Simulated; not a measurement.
# Yb2C2N6H6, PBE: a self-consistent calculation at fixed positions

Program: an electronic-structure code (development build), plane waves with its own PAW datasets. The cell is disordered. It was generated, and needn't be a real material.

## Input

Lengths are in Å, energies in eV and positions fractional. Keys for the starting density, mixing and convergence are left out.

```yaml
crystal:
  lattice:
    - [5.799958, 0.233774, 1.255142]
    - [-0.564852, 4.984711, 0.077036]
    - [-1.023762, -0.701845, 5.600593]
  atoms:
    - { symbol: Yb, position: [0.247604, 0.651427, 0.774541] }
    - { symbol: Yb, position: [0.769362, 0.064112, 0.757152] }
    - { symbol: C, position: [0.917933, 0.467451, 0.100812] }
    - { symbol: C, position: [0.574031, 0.407245, 0.119805] }
    - { symbol: "N", position: [0.915421, 0.862083, 0.15789] }
    - { symbol: "N", position: [0.985836, 0.342748, 0.407004] }
    - { symbol: "N", position: [0.685373, 0.696807, 0.363198] }
    - { symbol: "N", position: [0.585902, 0.013309, 0.220524] }
    - { symbol: "N", position: [0.108237, 0.983544, 0.417857] }
    - { symbol: "N", position: [0.241235, 0.67015, 0.263817] }
    - { symbol: H, position: [0.981386, 0.676426, 0.416917] }
    - { symbol: H, position: [0.625836, 0.515719, 0.592853] }
    - { symbol: H, position: [0.2903, 0.346397, 0.248646] }
    - { symbol: H, position: [0.419573, 0.208472, 0.595375] }
    - { symbol: H, position: [0.246165, 0.271828, 0.46883] }
    - { symbol: H, position: [0.856409, 0.586302, 0.606526] }
kpoints:
  mp_grid: { grid: [3, 4, 3], shift: [0.5, 0.0, 0.0] }
magnetization:
  spin_polarized: false
scf:
  occupations: { method: fermi_dirac }
  lower_state_search: "off"
hamiltonian:
  pseudopotentials: { kind: paw }
  xc: pbe
basis:
  ecutwfc: 420
```

## Result

- Free energy: -30461.9878 eV per cell, -1903.8742 eV per atom (its zero depends on the PAW datasets)
- Energy extrapolated to zero smearing: -30461.8183 eV per cell
- Valence electrons: 92
- k-points at the start of the run: 19
- Spin: not polarised

Electrons near each atom are the smooth valence density's integral over a sphere (radii in Å: Yb 1.40, C 1.06, N 1.02, H 0.66). The spheres may overlap, only waves up to 11 Å⁻¹ are summed, and the values aren't ionic charges.

| Atom | Electrons |
|---|---|
| Yb 1 | 21.87 |
| Yb 2 | 21.88 |
| C 3 | 3.21 |
| C 4 | 3.15 |
| N 5 | 4.38 |
| N 6 | 4.45 |
| N 7 | 4.39 |
| N 8 | 4.27 |
| N 9 | 4.44 |
| N 10 | 4.37 |
| H 11 | 0.52 |
| H 12 | 0.55 |
| H 13 | 0.49 |
| H 14 | 0.57 |
| H 15 | 0.54 |
| H 16 | 0.55 |

Long-wave Fourier components of the smooth valence density, as its integral over the cell times exp(-iG·r), in electrons:

| h k l | d, Å | Re | Im |
|---|---|---|---|
| 1 0 0 | 5.924 | 8.94 | 4.15 |
| 0 0 1 | 5.714 | -1.93 | 16.9 |
| 0 1 0 | 4.988 | 4.27 | 12.5 |
| 1 0 1 | 4.157 | -1.73 | 1.58 |
| 1 0 -1 | 4.069 | -5.10 | 1.21 |
| 1 -1 0 | 3.945 | -19.3 | 25.8 |
| 0 1 -1 | 3.926 | 0.65 | -3.49 |
| 1 1 0 | 3.698 | 21.7 | 26.1 |
| 0 1 1 | 3.609 | -4.50 | 7.32 |
| 1 -1 1 | 3.377 | -30.3 | -16.6 |
| 1 1 -1 | 3.177 | 26.5 | -13.8 |
| 1 -1 -1 | 3.129 | 18.5 | 18.4 |
| 1 1 1 | 3.037 | -17.7 | 30.0 |
| 2 0 0 | 2.962 | -28.5 | -0.71 |

This state isn't known to be the ground state.
